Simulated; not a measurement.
# Cu2F4, PBE +U: a self-consistent calculation at fixed positions

Program: an electronic-structure code (development build), plane waves with its own PAW datasets. The cell is strained, with displaced atoms. It was generated, and needn't be a real material.

## Input

Lengths are in Å, energies in eV and positions fractional. Keys for the starting density, mixing and convergence are left out.

```yaml
crystal:
  lattice:
    - [3.44637, -0.015095, -0.014185]
    - [-0.020843, 4.679821, 0.047717]
    - [0.541228, 0.045488, 4.735093]
  atoms:
    - { symbol: Cu, position: [0.988369, 0.002034, 0.002876] }
    - { symbol: Cu, position: [0.474504, 0.52673, 0.509823] }
    - { symbol: F, position: [0.945907, 0.313284, 0.278482] }
    - { symbol: F, position: [0.553752, 0.800071, 0.191531] }
    - { symbol: F, position: [0.046731, 0.720183, 0.709073] }
    - { symbol: F, position: [0.476783, 0.212228, 0.787206] }
kpoints:
  mp_grid: { grid: [5, 4, 4], shift: [0.5, 0.5, 0.0] }
magnetization:
  spin_polarized: true
scf:
  occupations: { method: gaussian, width: 0.266 }
hamiltonian:
  pseudopotentials: { kind: paw }
  xc: pbe
  hubbard:
    projectors: all-electron-ortho-atomic
    sites: [{ species: Cu, l: d, u_eff: 1.46 }]
basis:
  ecutwfc: 420
```

## Result

- Free energy: -16481.0788 eV per cell, -2746.8465 eV per atom (its zero depends on the PAW datasets)
- Energy extrapolated to zero smearing: -16481.0783 eV per cell
- Valence electrons: 66
- k-points at the start of the run: 40
- Spin: collinear
- Total spin moment of the cell: about 0.0 μB

Electrons near each atom are the smooth valence density's integral over a sphere (radii in Å: Cu 1.40, F 0.96). The spheres may overlap, only waves up to 11 Å⁻¹ are summed, and the values aren't ionic charges. The spin moments are the program's own, from other spheres that don't overlap.

| Atom | Electrons | Spin moment, μB |
|---|---|---|
| Cu 1 | 18.55 | -0.68 |
| Cu 2 | 18.48 | 0.68 |
| F 3 | 6.66 | -0.01 |
| F 4 | 6.70 | -0.01 |
| F 5 | 6.69 | 0.01 |
| F 6 | 6.67 | 0.02 |

Long-wave Fourier components of the smooth valence density, as its integral over the cell times exp(-iG·r), in electrons:

| h k l | d, Å | Re | Im |
|---|---|---|---|
| 0 0 1 | 4.737 | 1.05 | 0.85 |
| 0 1 0 | 4.679 | 0.04 | 2.76 |
| 1 0 0 | 3.425 | -0.04 | 0.03 |
| 0 1 1 | 3.363 | 31.0 | -2.89 |
| 0 1 -1 | 3.296 | 31.4 | -2.12 |
| 1 0 1 | 2.933 | 28.8 | 2.26 |
| 1 -1 0 | 2.779 | 20.7 | 4.93 |
| 1 1 0 | 2.749 | 22.8 | 1.40 |
| 1 0 -1 | 2.642 | 16.4 | 5.17 |
| 1 1 1 | 2.488 | -18.9 | 2.53 |
| 1 -1 1 | 2.481 | 18.3 | -1.02 |
| 0 0 2 | 2.368 | 9.43 | -3.75 |
| 0 2 0 | 2.340 | 9.33 | -2.30 |
| 1 -1 -1 | 2.320 | -14.1 | -2.97 |

This state isn't known to be the ground state.
